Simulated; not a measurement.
# Al2HgS4, PBE: a self-consistent calculation at fixed positions

Program: an electronic-structure code (development build), plane waves with its own PAW datasets. The cell is strained, with displaced atoms. It was generated, and needn't be a real material.

## Input

Lengths are in Å, energies in eV and positions fractional. Keys for the starting density, mixing and convergence are left out.

```yaml
crystal:
  lattice:
    - [-0.102167, 5.485273, -0.065743]
    - [5.434913, -0.102167, -0.114554]
    - [2.773454, 2.753007, -5.327479]
  atoms:
    - { symbol: Al, position: [0.502819, 0.569853, 0.97474] }
    - { symbol: Hg, position: [0.993048, 0.025561, 0.0012] }
    - { symbol: Al, position: [0.763473, 0.294414, 0.495008] }
    - { symbol: S, position: [0.433235, 0.404325, 0.707344] }
    - { symbol: S, position: [0.588986, 0.138956, 0.281456] }
    - { symbol: S, position: [0.916606, 0.825887, 0.70418] }
    - { symbol: S, position: [0.148132, 0.616253, 0.319078] }
kpoints:
  mp_grid: { grid: [4, 4, 4], shift: [0.5, 0.0, 0.0] }
magnetization:
  spin_polarized: false
scf:
  occupations: { method: fermi_dirac }
  lower_state_search: "off"
hamiltonian:
  pseudopotentials: { kind: paw }
  xc: pbe
basis:
  ecutwfc: 420
```

## Result

- Free energy: -18500.7324 eV per cell, -2642.9618 eV per atom (its zero depends on the PAW datasets)
- Energy extrapolated to zero smearing: -18500.7324 eV per cell
- Valence electrons: 50
- k-points at the start of the run: 32
- Spin: not polarised

Electrons near each atom are the smooth valence density's integral over a sphere (radii in Å: Al 1.40, Hg 1.40, S 1.32). The spheres may overlap, only waves up to 11 Å⁻¹ are summed, and the values aren't ionic charges.

| Atom | Electrons |
|---|---|
| Al 1 | 2.20 |
| Hg 2 | 18.54 |
| Al 3 | 2.49 |
| S 4 | 5.51 |
| S 5 | 5.29 |
| S 6 | 5.33 |
| S 7 | 5.35 |

Long-wave Fourier components of the smooth valence density, as its integral over the cell times exp(-iG·r), in electrons:

| h k l | d, Å | Re | Im |
|---|---|---|---|
| 0 0 1 | 5.233 | 11.4 | 0.22 |
| 1 0 1 | 4.906 | 13.2 | 0.90 |
| 0 1 1 | 4.904 | 14.3 | -3.31 |
| 1 0 0 | 4.807 | 13.7 | 1.50 |
| 0 1 0 | 4.738 | 12.3 | -2.40 |
| 1 -1 0 | 3.933 | 14.2 | 0.05 |
| 1 1 1 | 3.785 | 14.3 | -4.00 |
| 1 -1 -1 | 3.163 | 12.4 | -7.07 |
| 1 1 2 | 3.137 | 12.4 | -11.7 |
| 1 -1 1 | 3.125 | 15.5 | 13.5 |
| 1 1 0 | 3.001 | 14.3 | 8.31 |
| 0 1 2 | 2.993 | 12.3 | -2.87 |
| 1 0 2 | 2.977 | 14.3 | 0.92 |
| 1 0 -1 | 2.910 | 12.5 | 0.41 |

This state isn't known to be the ground state.
